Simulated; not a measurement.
# Ga4Co2, a composed functional: a self-consistent calculation at fixed positions

Program: an electronic-structure code (development build), plane waves with its own PAW datasets. The cell is a known structure type with other elements put in, at an estimated volume. It was generated, and needn't be a real material.

## Input

Lengths are in Å, energies in eV and positions fractional. Keys for the starting density, mixing and convergence are left out.

```yaml
crystal:
  lattice:
    - [0.0, 3.86677956, 0.0]
    - [6.24164401, -1.93339029, 0.0]
    - [0.0, 0.0, -3.99167058]
  atoms:
    - { symbol: Ga, position: [0.0, 0.0, 0.0] }
    - { symbol: Ga, position: [0.176, 0.352, 0.5] }
    - { symbol: Ga, position: [0.824, 0.648, 0.5] }
    - { symbol: Ga, position: [0.5, 0.0, 0.5] }
    - { symbol: Co, position: [0.351, 0.702, 0.0] }
    - { symbol: Co, position: [0.649, 0.298, 0.0] }
kpoints:
  mp_grid: { grid: [5, 3, 5], shift: [0.5, 0.5, 0.5] }
magnetization:
  spin_polarized: false
scf:
  occupations: { method: fermi_dirac }
  lower_state_search: "off"
hamiltonian:
  pseudopotentials: { kind: paw }
  xc: { exchange: pbe, correlation: pbe }
basis:
  ecutwfc: 420
```

## Result

- Free energy: -25383.5861 eV per cell, -4230.5977 eV per atom (its zero depends on the PAW datasets)
- Energy extrapolated to zero smearing: -25383.4974 eV per cell
- Valence electrons: 86
- k-points at the start of the run: 24
- Spin: not polarised

Electrons near each atom are the smooth valence density's integral over a sphere (radii in Å: Ga 1.40, Co 1.39). The spheres may overlap, only waves up to 11 Å⁻¹ are summed, and the values aren't ionic charges.

| Atom | Electrons |
|---|---|
| Ga 1 | 12.04 |
| Ga 2 | 11.91 |
| Ga 3 | 11.91 |
| Ga 4 | 11.96 |
| Co 5 | 16.33 |
| Co 6 | 16.33 |

Long-wave Fourier components of the smooth valence density, as its integral over the cell times exp(-iG·r), in electrons:

| h k l | d, Å | Re | Im |
|---|---|---|---|
| 0 1 0 | 6.242 | 0.07 | 0.00 |
| 0 0 1 | 3.992 | 7.77 | 0.00 |
| 1 0 0 | 3.694 | -7.44 | 0.00 |
| 1 -1 0 | 3.694 | -7.44 | 0.00 |
| 0 1 1 | 3.363 | 3.61 | 0.00 |
| 0 1 -1 | 3.363 | 3.61 | 0.00 |
| 0 2 0 | 3.121 | -8.01 | 0.00 |
| 1 1 0 | 2.833 | 5.80 | 0.00 |
| 1 -2 0 | 2.833 | 5.80 | 0.00 |
| 1 0 1 | 2.711 | -4.68 | 0.00 |
| 1 0 -1 | 2.711 | -4.68 | 0.00 |
| 1 -1 1 | 2.711 | -4.68 | 0.00 |
| 1 -1 -1 | 2.711 | -4.68 | 0.00 |
| 0 2 1 | 2.459 | -13.9 | 0.00 |

This state isn't known to be the ground state.
